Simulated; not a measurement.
# Y2Ge2K2S8, r2SCAN: a self-consistent calculation at fixed positions

Program: an electronic-structure code (development build), plane waves with its own PAW datasets. The cell is a slab in vacuum. It was generated, and needn't be a real material.

## Input

Lengths are in Å, energies in eV and positions fractional. Keys for the starting density, mixing and convergence are left out.

```yaml
crystal:
  lattice:
    - [8.355814, 0.0, 0.0]
    - [-0.008311, -6.470528, 0.0]
    - [0.0, 0.0, 16.447078]
  atoms:
    - { symbol: "Y", position: [0.362447, 0.471009, 0.327054] }
    - { symbol: "Y", position: [0.35961, 0.013854, 0.157016] }
    - { symbol: Ge, position: [0.596055, 0.523481, 0.145819] }
    - { symbol: Ge, position: [0.138742, 0.012902, 0.320883] }
    - { symbol: K, position: [0.904004, 0.483262, 0.316297] }
    - { symbol: K, position: [0.835553, 0.032839, 0.135042] }
    - { symbol: S, position: [0.788226, 0.515548, 0.078491] }
    - { symbol: S, position: [0.189374, 0.985701, 0.028762] }
    - { symbol: S, position: [0.605036, 0.787429, 0.240642] }
    - { symbol: S, position: [0.135566, 0.273624, 0.218101] }
    - { symbol: S, position: [0.580455, 0.270865, 0.232007] }
    - { symbol: S, position: [0.136274, 0.727171, 0.228097] }
    - { symbol: S, position: [0.374958, 0.574995, 0.067116] }
    - { symbol: S, position: [0.549089, 0.083618, 0.011041] }
kpoints:
  mp_grid: { grid: [2, 3, 1], shift: [0.5, 0.5, 0.0] }
magnetization:
  spin_polarized: false
scf:
  occupations: { method: fermi_dirac, width: 0.0146 }
  lower_state_search: "off"
hamiltonian:
  pseudopotentials: { kind: paw }
  xc: r2scan
basis:
  ecutwfc: 500
```

## Result

- Free energy: -26663.7786 eV per cell, -1904.5556 eV per atom (its zero depends on the PAW datasets)
- Energy extrapolated to zero smearing: -26663.7748 eV per cell
- Valence electrons: 116
- k-points at the start of the run: 3
- Spin: not polarised

Electrons near each atom are the smooth valence density's integral over a sphere (radii in Å: Y 1.40, Ge 1.40, K 1.40, S 1.32). The spheres may overlap, only waves up to 11 Å⁻¹ are summed, and the values aren't ionic charges.

| Atom | Electrons |
|---|---|
| Y 1 | 8.67 |
| Y 2 | 8.85 |
| Ge 3 | 13.73 |
| Ge 4 | 12.79 |
| K 5 | 7.87 |
| K 6 | 7.84 |
| S 7 | 5.51 |
| S 8 | 5.03 |
| S 9 | 5.34 |
| S 10 | 5.34 |
| S 11 | 5.51 |
| S 12 | 5.27 |
| S 13 | 5.09 |
| S 14 | 4.91 |

Long-wave Fourier components of the smooth valence density, as the integral over the cell of the density times exp(-iG·r), in electrons:

| h k l | d, Å | Re | Im |
|---|---|---|---|
| 0 0 1 | 16.447 | 31.2 | -85.9 |
| 1 0 0 | 8.356 | -11.4 | -10.0 |
| 0 0 2 | 8.223 | -31.5 | -22.1 |
| 1 0 1 | 7.449 | -23.8 | 12.7 |
| 1 0 -1 | 7.449 | -7.48 | 2.65 |
| 0 1 0 | 6.471 | -0.46 | -3.21 |
| 0 1 1 | 6.021 | 1.37 | 4.80 |
| 0 1 -1 | 6.021 | 5.83 | -2.73 |
| 1 0 2 | 5.861 | 10.8 | 24.2 |
| 1 0 -2 | 5.861 | -19.2 | -12.1 |
| 0 0 3 | 5.482 | 5.32 | 1.29 |
| 1 -1 0 | 5.119 | 13.9 | -16.9 |
| 1 1 0 | 5.113 | 13.3 | -18.3 |
| 0 1 2 | 5.085 | 7.34 | 2.01 |

This state isn't known to be the ground state.
